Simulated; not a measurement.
# Ag2Sb2K2, r2SCAN: a self-consistent calculation at fixed positions

Program: an electronic-structure code (development build), plane waves with its own PAW datasets. The cell is a known structure type with other elements put in, at an estimated volume. It was generated, and needn't be a real material.

## Input

Lengths are in Å, energies in eV and positions fractional. Keys for the starting density, mixing and convergence are left out.

```yaml
crystal:
  lattice:
    - [2.436851, 4.220744, 0.0]
    - [-2.436851, 4.220744, 0.0]
    - [0.0, 0.0, 9.246632]
  atoms:
    - { symbol: Ag, position: [0.0, 0.0, 0.0] }
    - { symbol: Ag, position: [0.0, 0.0, 0.5] }
    - { symbol: Sb, position: [0.3333, 0.3334, 0.75] }
    - { symbol: Sb, position: [0.6666, 0.6667, 0.25] }
    - { symbol: K, position: [0.3333, 0.3334, 0.25] }
    - { symbol: K, position: [0.6666, 0.6667, 0.75] }
kpoints:
  mp_grid: { grid: [4, 4, 2], shift: [0.0, 0.0, 0.0] }
magnetization:
  spin_polarized: false
scf:
  occupations: { method: fermi_dirac }
  lower_state_search: "off"
hamiltonian:
  pseudopotentials: { kind: paw }
  xc: r2scan
basis:
  ecutwfc: 500
```

## Result

- Free energy: -31286.2939 eV per cell, -5214.3823 eV per atom (its zero depends on the PAW datasets)
- Energy extrapolated to zero smearing: -31286.1884 eV per cell
- Valence electrons: 86
- k-points at the start of the run: 14
- Spin: not polarised

Electrons near each atom are the smooth valence density's integral over a sphere (radii in Å: Ag 1.40, Sb 1.40, K 1.40). The spheres may overlap, only waves up to 11 Å⁻¹ are summed, and the values aren't ionic charges.

| Atom | Electrons |
|---|---|
| Ag 1 | 17.79 |
| Ag 2 | 17.79 |
| Sb 3 | 13.08 |
| Sb 4 | 13.08 |
| K 5 | 8.03 |
| K 6 | 8.03 |

Long-wave Fourier components of the smooth valence density, as its integral over the cell times exp(-iG·r), in electrons:

| h k l | d, Å | Re | Im |
|---|---|---|---|
| 0 0 2 | 4.623 | -5.32 | 0.00 |
| 0 1 0 | 4.221 | 13.0 | 0.01 |
| 1 0 0 | 4.221 | 13.0 | -0.01 |
| 1 1 0 | 4.221 | 13.0 | 0.00 |
| 0 1 1 | 3.840 | 7.94 | 0.00 |
| 0 1 -1 | 3.840 | -7.94 | 0.00 |
| 1 0 1 | 3.840 | 7.94 | 0.00 |
| 1 0 -1 | 3.840 | -7.94 | 0.00 |
| 1 1 1 | 3.840 | -7.94 | 0.00 |
| 1 1 -1 | 3.840 | 7.94 | 0.00 |
| 0 1 2 | 3.117 | 40.2 | 0.00 |
| 0 1 -2 | 3.117 | 40.2 | 0.00 |
| 1 0 2 | 3.117 | 40.2 | 0.00 |
| 1 0 -2 | 3.117 | 40.2 | 0.00 |

This state isn't known to be the ground state.
